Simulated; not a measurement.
# BS4SrLi2, PBE: a self-consistent calculation at fixed positions

Program: an electronic-structure code (development build), plane waves with its own PAW datasets. The cell is a known structure type with other elements put in, at an estimated volume. It was generated, and needn't be a real material.

## Input

Lengths are in Å, energies in eV and positions fractional. Keys for the starting density, mixing and convergence are left out.

```yaml
crystal:
  lattice:
    - [-3.15538, 3.15538, 3.738512]
    - [3.15538, -3.15538, 3.738512]
    - [3.15538, 3.15538, -3.738512]
  atoms:
    - { symbol: B, position: [0.5, 0.5, 0.0] }
    - { symbol: S, position: [0.14205, 0.53335, 0.0] }
    - { symbol: S, position: [0.46665, 0.46665, 0.6087] }
    - { symbol: S, position: [0.53335, 0.14205, 0.0] }
    - { symbol: S, position: [0.85795, 0.85795, 0.3913] }
    - { symbol: Sr, position: [0.0, 0.0, 0.0] }
    - { symbol: Li, position: [0.75, 0.25, 0.5] }
    - { symbol: Li, position: [0.25, 0.75, 0.5] }
kpoints:
  mp_grid: { grid: [4, 4, 4], shift: [0.0, 0.0, 0.0] }
magnetization:
  spin_polarized: false
scf:
  occupations: { method: methfessel_paxton, width: 0.0103 }
  lower_state_search: "off"
hamiltonian:
  pseudopotentials: { kind: paw }
  xc: pbe
basis:
  ecutwfc: 420
```

## Result

- Free energy: -7725.4162 eV per cell, -965.6770 eV per atom (its zero depends on the PAW datasets)
- Energy extrapolated to zero smearing: -7725.4161 eV per cell
- Valence electrons: 43
- k-points at the start of the run: 13
- Spin: not polarised

Electrons near each atom are the smooth valence density's integral over a sphere (radii in Å: B 1.15, S 1.32, Sr 1.40, Li 1.40). The spheres may overlap, only waves up to 11 Å⁻¹ are summed, and the values aren't ionic charges.

| Atom | Electrons |
|---|---|
| B 1 | 2.51 |
| S 2 | 5.31 |
| S 3 | 5.31 |
| S 4 | 5.31 |
| S 5 | 5.31 |
| Sr 6 | 8.07 |
| Li 7 | 3.03 |
| Li 8 | 3.03 |

Long-wave Fourier components of the smooth valence density, as its integral over the cell times exp(-iG·r), in electrons:

| h k l | d, Å | Re | Im |
|---|---|---|---|
| 0 1 0 | 4.823 | 1.83 | 0.00 |
| 0 1 -1 | 4.823 | 1.83 | 0.00 |
| 1 0 0 | 4.823 | 1.83 | 0.00 |
| 1 0 -1 | 4.823 | 1.83 | 0.00 |
| 0 0 1 | 4.462 | 5.99 | 0.00 |
| 1 -1 0 | 4.462 | 5.99 | 0.00 |
| 1 1 -1 | 3.739 | -3.26 | 0.00 |
| 1 -1 1 | 3.155 | 1.06 | 0.00 |
| 1 -1 -1 | 3.155 | 1.06 | 0.00 |
| 0 2 -1 | 2.866 | 8.69 | -7.73 |
| 1 1 0 | 2.866 | 8.69 | 7.73 |
| 1 1 -2 | 2.866 | 8.69 | 7.73 |
| 2 0 -1 | 2.866 | 8.69 | -7.73 |
| 0 1 1 | 2.640 | 4.08 | -4.19 |

This state isn't known to be the ground state.
